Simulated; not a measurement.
# W2Fe2Ba4O12, PBE +U: a self-consistent calculation at fixed positions

Program: an electronic-structure code (development build), plane waves with its own PAW datasets. The cell matches entry 1531103 of the Crystallography Open Database, at 1.045 times its volume per atom.

## Input

Lengths are in Å, energies in eV and positions fractional. Keys for the starting density, mixing and convergence are left out.

```yaml
crystal:
  lattice:
    - [0.0, 0.0, 8.23006458]
    - [5.8291302, 0.0, 0.0]
    - [0.0, 5.8291302, 0.0]
  atoms:
    - { symbol: W, position: [0.0, 0.0, 0.0] }
    - { symbol: W, position: [0.5, 0.5, 0.5] }
    - { symbol: Fe, position: [0.0, 0.5, 0.5] }
    - { symbol: Fe, position: [0.5, 0.0, 0.0] }
    - { symbol: Ba, position: [0.25, 0.0, 0.5] }
    - { symbol: Ba, position: [0.75, 0.5, 0.0] }
    - { symbol: Ba, position: [0.25, 0.5, 0.0] }
    - { symbol: Ba, position: [0.75, 0.0, 0.5] }
    - { symbol: O, position: [0.0, 0.238, 0.24] }
    - { symbol: O, position: [0.5, 0.738, 0.74] }
    - { symbol: O, position: [0.0, 0.76, 0.238] }
    - { symbol: O, position: [0.5, 0.26, 0.738] }
    - { symbol: O, position: [0.0, 0.762, 0.76] }
    - { symbol: O, position: [0.5, 0.262, 0.26] }
    - { symbol: O, position: [0.0, 0.24, 0.762] }
    - { symbol: O, position: [0.5, 0.74, 0.262] }
    - { symbol: O, position: [0.236, 0.0, 0.0] }
    - { symbol: O, position: [0.736, 0.5, 0.5] }
    - { symbol: O, position: [0.264, 0.5, 0.5] }
    - { symbol: O, position: [0.764, 0.0, 0.0] }
kpoints:
  mp_grid: { grid: [3, 3, 3], shift: [0.0, 0.5, 0.5] }
magnetization:
  spin_polarized: true
scf:
  occupations: { method: fermi_dirac, width: 0.09 }
hamiltonian:
  pseudopotentials: { kind: paw }
  xc: pbe
  hubbard:
    projectors: all-electron-ortho-atomic
    sites:
      - { species: Fe, l: d, u_eff: 1.23 }
      - { species: W, l: d, u_eff: 3.67 }
basis:
  ecutwfc: 420
```

## Result

- Free energy: -60346.0494 eV per cell, -3017.3025 eV per atom (its zero depends on the PAW datasets)
- Energy extrapolated to zero smearing: -60346.0380 eV per cell
- Valence electrons: 172
- k-points at the start of the run: 14 (the crystal's symmetry wasn't imposed)
- Spin: collinear
- Total spin moment of the cell: about 8.0 μB

Electrons near each atom are the smooth valence density's integral over a sphere (radii in Å: W 1.40, Fe 1.40, Ba 1.40, O 0.95). The spheres may overlap, only waves up to 11 Å⁻¹ are summed, and the values aren't ionic charges. The spin moments are the program's own, from other spheres that don't overlap.

| Atom | Electrons | Spin moment, μB |
|---|---|---|
| W 1 | 13.15 | -0.03 |
| W 2 | 13.15 | -0.03 |
| Fe 3 | 15.27 | 3.47 |
| Fe 4 | 15.27 | 3.47 |
| Ba 5 | 7.38 | 0.00 |
| Ba 6 | 7.38 | 0.00 |
| Ba 7 | 7.38 | 0.00 |
| Ba 8 | 7.38 | 0.00 |
| O 9 | 5.71 | 0.06 |
| O 10 | 5.70 | 0.05 |
| O 11 | 5.70 | 0.05 |
| O 12 | 5.71 | 0.06 |
| O 13 | 5.71 | 0.06 |
| O 14 | 5.70 | 0.05 |
| O 15 | 5.70 | 0.05 |
| O 16 | 5.71 | 0.06 |
| O 17 | 5.72 | 0.05 |
| O 18 | 5.72 | 0.05 |
| O 19 | 5.72 | 0.05 |
| O 20 | 5.72 | 0.05 |

Long-wave Fourier components of the smooth valence density, as its integral over the cell times exp(-iG·r), in electrons:

| h k l | d, Å | Re | Im |
|---|---|---|---|
| 1 0 1 | 4.757 | -1.78 | 0.00 |
| 1 0 -1 | 4.757 | -1.78 | 0.00 |
| 1 1 0 | 4.757 | -1.77 | 0.00 |
| 1 -1 0 | 4.757 | -1.80 | 0.00 |
| 0 1 1 | 4.122 | 44.2 | 0.00 |
| 0 1 -1 | 4.122 | 44.2 | 0.00 |
| 2 0 0 | 4.115 | 44.2 | 0.00 |
| 1 1 1 | 3.685 | 0.03 | 0.00 |
| 1 1 -1 | 3.685 | -0.03 | 0.00 |
| 1 -1 1 | 3.685 | -0.08 | 0.00 |
| 1 -1 -1 | 3.685 | 0.08 | 0.00 |
| 2 0 1 | 3.362 | 0.03 | 0.00 |
| 2 0 -1 | 3.362 | -0.03 | 0.00 |
| 0 0 2 | 2.915 | 31.5 | 0.00 |

This state isn't known to be the ground state.
